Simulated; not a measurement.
# Ti2C2, PBE: a self-consistent calculation at fixed positions

Program: an electronic-structure code (development build), plane waves with its own PAW datasets. The cell is strained, with displaced atoms. It was generated, and needn't be a real material.

## Input

Lengths are in Å, energies in eV and positions fractional. Keys for the starting density, mixing and convergence are left out.

```yaml
crystal:
  lattice:
    - [-2.144078, 4.220816, 2.138246]
    - [2.135579, -0.013032, 2.155813]
    - [2.095163, 2.072258, 0.027384]
  atoms:
    - { symbol: Ti, position: [0.0045, 0.972843, 0.02745] }
    - { symbol: Ti, position: [0.498097, 0.483976, 0.027184] }
    - { symbol: C, position: [0.24109, 0.754995, 0.506616] }
    - { symbol: C, position: [0.755638, 0.244421, 0.515926] }
kpoints:
  mp_grid: { grid: [4, 7, 7], shift: [0.5, 0.0, 0.5] }
magnetization:
  spin_polarized: false
scf:
  occupations: { method: fermi_dirac }
  lower_state_search: "off"
hamiltonian:
  pseudopotentials: { kind: paw }
  xc: pbe
basis:
  ecutwfc: 420
```

## Result

- Free energy: -5504.2477 eV per cell, -1376.0619 eV per atom (its zero depends on the PAW datasets)
- Energy extrapolated to zero smearing: -5504.2397 eV per cell
- Valence electrons: 32
- k-points at the start of the run: 98
- Spin: not polarised

Electrons near each atom are the smooth valence density's integral over a sphere (radii in Å: Ti 1.40, C 1.06). The spheres may overlap, only waves up to 11 Å⁻¹ are summed, and the values aren't ionic charges.

| Atom | Electrons |
|---|---|
| Ti 1 | 11.92 |
| Ti 2 | 11.72 |
| C 3 | 4.05 |
| C 4 | 3.99 |

Long-wave Fourier components of the smooth valence density, as its integral over the cell times exp(-iG·r), in electrons:

| h k l | d, Å | Re | Im |
|---|---|---|---|
| 1 0 0 | 4.909 | 0.31 | -0.39 |
| 0 1 0 | 2.582 | 0.09 | 0.46 |
| 0 1 1 | 2.552 | 0.01 | 0.43 |
| 1 0 1 | 2.508 | -0.34 | -0.23 |
| 1 -1 0 | 2.468 | 8.34 | -1.81 |
| 2 0 0 | 2.454 | 8.44 | -0.28 |
| 1 1 1 | 2.447 | 8.41 | -0.32 |
| 0 0 1 | 2.405 | 8.13 | -1.80 |
| 1 1 0 | 2.137 | 13.3 | 1.35 |
| 1 -1 -1 | 2.117 | 13.1 | 0.52 |
| 2 0 1 | 2.094 | 12.7 | -2.00 |
| 2 -1 0 | 1.956 | -0.40 | -0.69 |
| 2 1 1 | 1.948 | -0.21 | -0.04 |
| 1 0 -1 | 1.925 | 0.00 | -0.17 |

This state isn't known to be the ground state.
